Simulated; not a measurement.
# Al2Sn2Sr3, PBEsol: a self-consistent calculation at fixed positions

Program: an electronic-structure code (development build), plane waves with its own PAW datasets. The cell is a known structure type with other elements put in, at an estimated volume. It was generated, and needn't be a real material.

## Input

Lengths are in Å, energies in eV and positions fractional. Keys for the starting density, mixing and convergence are left out.

```yaml
crystal:
  lattice:
    - [0.0, 0.0, 5.073828]
    - [4.45682, 0.0, 0.0]
    - [2.22841, 10.008927, -2.536914]
  atoms:
    - { symbol: Al, position: [0.4378, 0.0622, 0.8756] }
    - { symbol: Al, position: [0.5622, 0.9378, 0.1244] }
    - { symbol: Sn, position: [0.3629, 0.6371, 0.7258] }
    - { symbol: Sn, position: [0.6371, 0.3629, 0.2742] }
    - { symbol: Sr, position: [0.0, 0.5, 0.0] }
    - { symbol: Sr, position: [0.1829, 0.8171, 0.3658] }
    - { symbol: Sr, position: [0.8171, 0.1829, 0.6342] }
kpoints:
  mp_grid: { grid: [4, 4, 2], shift: [0.5, 0.5, 0.5] }
magnetization:
  spin_polarized: false
scf:
  occupations: { method: fermi_dirac }
  lower_state_search: "off"
hamiltonian:
  pseudopotentials: { kind: paw }
  xc: pbesol
basis:
  ecutwfc: 420
```

## Result

- Free energy: -23429.0166 eV per cell, -3347.0024 eV per atom (its zero depends on the PAW datasets)
- Energy extrapolated to zero smearing: -23428.9803 eV per cell
- Valence electrons: 64
- k-points at the start of the run: 16
- Spin: not polarised

Electrons near each atom are the smooth valence density's integral over a sphere (radii in Å: Al 1.40, Sn 1.40, Sr 1.40). The spheres may overlap, only waves up to 11 Å⁻¹ are summed, and the values aren't ionic charges.

| Atom | Electrons |
|---|---|
| Al 1 | 2.07 |
| Al 2 | 2.07 |
| Sn 3 | 12.36 |
| Sn 4 | 12.36 |
| Sr 5 | 7.99 |
| Sr 6 | 8.00 |
| Sr 7 | 8.00 |

Long-wave Fourier components of the smooth valence density, as its integral over the cell times exp(-iG·r), in electrons:

| h k l | d, Å | Re | Im |
|---|---|---|---|
| 0 0 1 | 10.009 | -3.24 | 0.00 |
| 0 0 2 | 5.005 | -16.1 | 0.00 |
| 1 0 0 | 4.918 | -4.84 | 0.00 |
| 1 0 -1 | 4.918 | -4.84 | 0.00 |
| 0 1 0 | 4.350 | -12.4 | 0.00 |
| 0 1 1 | 4.350 | -12.4 | 0.00 |
| 1 0 1 | 4.039 | 10.8 | 0.00 |
| 1 0 -2 | 4.039 | 10.8 | 0.00 |
| 0 1 2 | 3.706 | 0.72 | 0.00 |
| 0 1 -1 | 3.706 | 0.72 | 0.00 |
| 1 1 0 | 3.349 | 21.6 | 0.00 |
| 1 -1 -1 | 3.349 | 21.6 | 0.00 |
| 0 0 3 | 3.336 | 20.7 | 0.00 |
| 1 1 1 | 3.175 | -15.0 | 0.00 |

This state isn't known to be the ground state.
